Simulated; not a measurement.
# Ge, a composed functional: a self-consistent calculation at fixed positions

Program: an electronic-structure code (development build), plane waves with its own PAW datasets. The system is an isolated atom, molecule or cluster in a periodic box.

## Input

Lengths are in Å, energies in eV and positions fractional. Keys for the starting density, mixing and convergence are left out.

```yaml
crystal:
  lattice:
    - [9.62453, 0.0, 0.0]
    - [0.0, 9.820631, 0.0]
    - [0.0, 0.0, 8.437154]
  atoms:
    - { symbol: Ge, position: [0.836052, 0.529129, 0.685671] }
kpoints:
  mp_grid: { grid: [1, 1, 1], shift: [0.0, 0.0, 0.0] }
magnetization:
  spin_polarized: false
scf:
  occupations: { method: fermi_dirac }
  lower_state_search: "off"
hamiltonian:
  pseudopotentials: { kind: paw }
  xc: { exchange: r2scan, correlation: pbe }
basis:
  ecutwfc: 500
```

## Result

- Free energy: -4297.2349 eV per cell, -4297.2349 eV per atom (its zero depends on the PAW datasets)
- Energy extrapolated to zero smearing: -4297.0460 eV per cell
- Valence electrons: 14
- k-points at the start of the run: 1
- Spin: not polarised

Electrons near each atom are the smooth valence density's integral over a sphere (radii in Å: Ge 1.40). The spheres may overlap, only waves up to 11 Å⁻¹ are summed, and the values aren't ionic charges.

| Atom | Electrons |
|---|---|
| Ge 1 | 12.32 |

Long-wave Fourier components of the smooth valence density, as its integral over the cell times exp(-iG·r), in electrons:

| h k l | d, Å | Re | Im |
|---|---|---|---|
| 0 1 0 | 9.821 | -13.1 | 2.43 |
| 1 0 0 | 9.624 | 6.85 | 11.4 |
| 0 0 1 | 8.437 | -5.17 | 12.1 |
| 1 1 0 | 6.874 | -8.42 | -9.52 |
| 1 -1 0 | 6.874 | -4.45 | -11.9 |
| 0 1 1 | 6.400 | 2.76 | -12.3 |
| 0 1 -1 | 6.400 | 6.97 | 10.5 |
| 1 0 1 | 6.345 | -12.5 | 1.71 |
| 1 0 -1 | 6.345 | 7.36 | -10.2 |
| 1 1 1 | 5.329 | 11.4 | -3.79 |
| 1 1 -1 | 5.329 | -5.17 | 10.9 |
| 1 -1 1 | 5.329 | 12.0 | 0.56 |
| 1 -1 -1 | 5.329 | -8.73 | 8.33 |
| 0 2 0 | 4.910 | 11.0 | -4.20 |

A later search on this cell and these settings reached a state 2.0 meV per atom lower, so the state above isn't the ground state.
